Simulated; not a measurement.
# Se2Sb3Cl2O6, PBE: a self-consistent calculation at fixed positions

Program: an electronic-structure code (development build), plane waves with its own PAW datasets. The cell is a known structure type with other elements put in, then strained and with its atoms displaced. It was generated, and needn't be a real material.

## Input

Lengths are in Å, energies in eV and positions fractional. Keys for the starting density, mixing and convergence are left out.

```yaml
crystal:
  lattice:
    - [4.813019, 3.307666, 0.005133]
    - [4.832073, -3.335048, 0.007363]
    - [2.821614, -0.005487, -7.441106]
  atoms:
    - { symbol: Se, position: [0.813318, 0.856621, 0.741453] }
    - { symbol: Se, position: [0.166435, 0.173031, 0.277717] }
    - { symbol: Sb, position: [0.01289, 0.027523, 0.996587] }
    - { symbol: Sb, position: [0.432639, 0.424799, 0.847702] }
    - { symbol: Sb, position: [0.569543, 0.576276, 0.157623] }
    - { symbol: Cl, position: [0.297056, 0.298708, 0.641315] }
    - { symbol: Cl, position: [0.694445, 0.687708, 0.386046] }
    - { symbol: O, position: [0.716352, 0.112448, 0.847589] }
    - { symbol: O, position: [0.883861, 0.296084, 0.151189] }
    - { symbol: O, position: [0.264039, 0.896088, 0.147608] }
    - { symbol: O, position: [0.140475, 0.729659, 0.862325] }
    - { symbol: O, position: [0.351433, 0.370686, 0.099047] }
    - { symbol: O, position: [0.642593, 0.669709, 0.867834] }
kpoints:
  mp_grid: { grid: [4, 4, 3], shift: [0.0, 0.0, 0.5] }
magnetization:
  spin_polarized: false
scf:
  occupations: { method: fermi_dirac, width: 0.0962 }
  lower_state_search: "off"
hamiltonian:
  pseudopotentials: { kind: paw }
  xc: pbe
basis:
  ecutwfc: 420
```

## Result

- Free energy: -35942.5828 eV per cell, -2764.8141 eV per atom (its zero depends on the PAW datasets)
- Energy extrapolated to zero smearing: -35942.4763 eV per cell
- Valence electrons: 127
- k-points at the start of the run: 26
- Spin: not polarised

Electrons near each atom are the smooth valence density's integral over a sphere (radii in Å: Se 1.40, Sb 1.40, Cl 1.28, O 0.95). The spheres may overlap, only waves up to 11 Å⁻¹ are summed, and the values aren't ionic charges.

| Atom | Electrons |
|---|---|
| Se 1 | 16.04 |
| Se 2 | 15.19 |
| Sb 3 | 13.37 |
| Sb 4 | 13.73 |
| Sb 5 | 13.32 |
| Cl 6 | 6.23 |
| Cl 7 | 6.21 |
| O 8 | 5.83 |
| O 9 | 5.77 |
| O 10 | 5.76 |
| O 11 | 5.71 |
| O 12 | 5.81 |
| O 13 | 5.85 |

Long-wave Fourier components of the smooth valence density, as its integral over the cell times exp(-iG·r), in electrons:

| h k l | d, Å | Re | Im |
|---|---|---|---|
| 0 0 1 | 7.445 | 38.5 | 1.64 |
| 0 1 0 | 5.364 | 1.24 | -2.75 |
| 1 0 0 | 5.335 | -2.07 | -1.01 |
| 0 1 1 | 4.862 | -14.6 | 2.81 |
| 1 0 1 | 4.843 | -16.6 | -4.59 |
| 1 1 1 | 4.656 | -18.5 | -0.04 |
| 1 1 0 | 4.511 | 11.9 | -3.62 |
| 0 1 -1 | 3.975 | 13.7 | -3.89 |
| 1 0 -1 | 3.961 | 15.2 | 1.06 |
| 0 0 2 | 3.722 | -25.2 | 4.02 |
| 1 1 2 | 3.553 | 3.02 | -1.75 |
| 0 1 2 | 3.411 | -4.36 | 1.62 |
| 1 0 2 | 3.406 | -0.58 | -2.71 |
| 1 1 -1 | 3.367 | 68.3 | 0.09 |

This state isn't known to be the ground state.
